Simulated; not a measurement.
# Hg2PdHf, a composed functional: a self-consistent calculation at fixed positions

Program: an electronic-structure code (development build), plane waves with its own PAW datasets. The cell is a known structure type with other elements put in, then strained and with its atoms displaced. It was generated, and needn't be a real material.

## Input

Lengths are in Å, energies in eV and positions fractional. Keys for the starting density, mixing and convergence are left out.

```yaml
crystal:
  lattice:
    - [-0.000955, 3.549183, 3.547739]
    - [3.549249, -0.000922, 3.547706]
    - [3.549237, 3.549137, -0.000909]
  atoms:
    - { symbol: Hg, position: [0.987343, 0.018896, 0.005914] }
    - { symbol: Hg, position: [0.764172, 0.754578, 0.723294] }
    - { symbol: Pd, position: [0.462739, 0.485016, 0.526412] }
    - { symbol: Hf, position: [0.248721, 0.270657, 0.255564] }
kpoints:
  mp_grid: { grid: [5, 5, 5], shift: [0.0, 0.0, 0.0] }
magnetization:
  spin_polarized: false
scf:
  occupations: { method: fermi_dirac }
  lower_state_search: "off"
hamiltonian:
  pseudopotentials: { kind: paw }
  xc: { exchange: r2scan, correlation: pbe }
basis:
  ecutwfc: 500
```

## Result

- Free energy: -50368.1455 eV per cell, -12592.0364 eV per atom (its zero depends on the PAW datasets)
- Energy extrapolated to zero smearing: -50368.1183 eV per cell
- Valence electrons: 84
- k-points at the start of the run: 63
- Spin: not polarised

Electrons near each atom are the smooth valence density's integral over a sphere (radii in Å: Hg 1.40, Pd 1.40, Hf 1.40). The spheres may overlap, only waves up to 11 Å⁻¹ are summed, and the values aren't ionic charges.

| Atom | Electrons |
|---|---|
| Hg 1 | 18.64 |
| Hg 2 | 18.54 |
| Pd 3 | 17.18 |
| Hf 4 | 23.60 |

Long-wave Fourier components of the smooth valence density, as its integral over the cell times exp(-iG·r), in electrons:

| h k l | d, Å | Re | Im |
|---|---|---|---|
| 1 0 0 | 4.099 | 3.01 | -7.15 |
| 0 1 0 | 4.099 | -1.09 | -8.00 |
| 0 0 1 | 4.099 | -1.93 | -3.44 |
| 1 1 1 | 4.097 | 5.26 | 1.31 |
| 0 1 1 | 3.550 | -5.68 | -1.95 |
| 1 0 1 | 3.550 | -5.86 | 0.92 |
| 1 1 0 | 3.548 | -6.35 | 7.71 |
| 1 -1 0 | 2.510 | 45.6 | 4.90 |
| 1 0 -1 | 2.510 | 44.8 | 3.06 |
| 0 1 -1 | 2.510 | 45.4 | -1.79 |
| 1 1 2 | 2.510 | 45.4 | -1.82 |
| 1 2 1 | 2.509 | 44.9 | -3.56 |
| 2 1 1 | 2.509 | 45.1 | 1.22 |
| 1 -1 -1 | 2.141 | -3.66 | 4.10 |

This state isn't known to be the ground state.
